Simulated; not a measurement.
# As3Pt, PBEsol: a self-consistent calculation at fixed positions

Program: an electronic-structure code (development build), plane waves with its own PAW datasets. The cell is a known structure type with other elements put in, then strained and with its atoms displaced. It was generated, and needn't be a real material.

## Input

Lengths are in Å, energies in eV and positions fractional. Keys for the starting density, mixing and convergence are left out.

```yaml
crystal:
  lattice:
    - [4.010149, -0.013571, -0.024495]
    - [-0.013571, 4.076981, -0.056416]
    - [-0.024495, -0.056416, 4.08534]
  atoms:
    - { symbol: As, position: [0.026812, 0.502147, 0.555651] }
    - { symbol: As, position: [0.518939, 0.029443, 0.450175] }
    - { symbol: As, position: [0.51838, 0.490111, 0.97272] }
    - { symbol: Pt, position: [0.978314, 0.984023, 0.995012] }
kpoints:
  mp_grid: { grid: [5, 5, 5], shift: [0.5, 0.0, 0.0] }
magnetization:
  spin_polarized: false
scf:
  occupations: { method: fermi_dirac }
  lower_state_search: "off"
hamiltonian:
  pseudopotentials: { kind: paw }
  xc: pbesol
basis:
  ecutwfc: 420
```

## Result

- Free energy: -26821.7194 eV per cell, -6705.4299 eV per atom (its zero depends on the PAW datasets)
- Energy extrapolated to zero smearing: -26821.6825 eV per cell
- Valence electrons: 63
- k-points at the start of the run: 63
- Spin: not polarised

Electrons near each atom are the smooth valence density's integral over a sphere (radii in Å: As 1.40, Pt 1.40). The spheres may overlap, only waves up to 11 Å⁻¹ are summed, and the values aren't ionic charges.

| Atom | Electrons |
|---|---|
| As 1 | 14.04 |
| As 2 | 13.98 |
| As 3 | 14.04 |
| Pt 4 | 17.01 |

Long-wave Fourier components of the smooth valence density, as its integral over the cell times exp(-iG·r), in electrons:

| h k l | d, Å | Re | Im |
|---|---|---|---|
| 0 0 1 | 4.084 | 2.86 | 2.83 |
| 0 1 0 | 4.076 | 1.52 | -1.38 |
| 1 0 0 | 4.010 | 1.60 | 2.58 |
| 0 1 -1 | 2.926 | 1.47 | 9.73 |
| 1 0 -1 | 2.879 | 0.33 | -1.96 |
| 1 -1 0 | 2.868 | 0.69 | -0.48 |
| 1 1 0 | 2.849 | 0.99 | 6.56 |
| 0 1 1 | 2.846 | 0.32 | -5.51 |
| 1 0 1 | 2.844 | 1.63 | 7.82 |
| 1 1 -1 | 2.368 | 31.3 | -3.59 |
| 1 -1 1 | 2.359 | 31.6 | -0.42 |
| 1 -1 -1 | 2.336 | 32.0 | -3.20 |
| 1 1 1 | 2.306 | 31.0 | -0.96 |
| 0 0 2 | 2.042 | 24.9 | 2.44 |

This state isn't known to be the ground state.
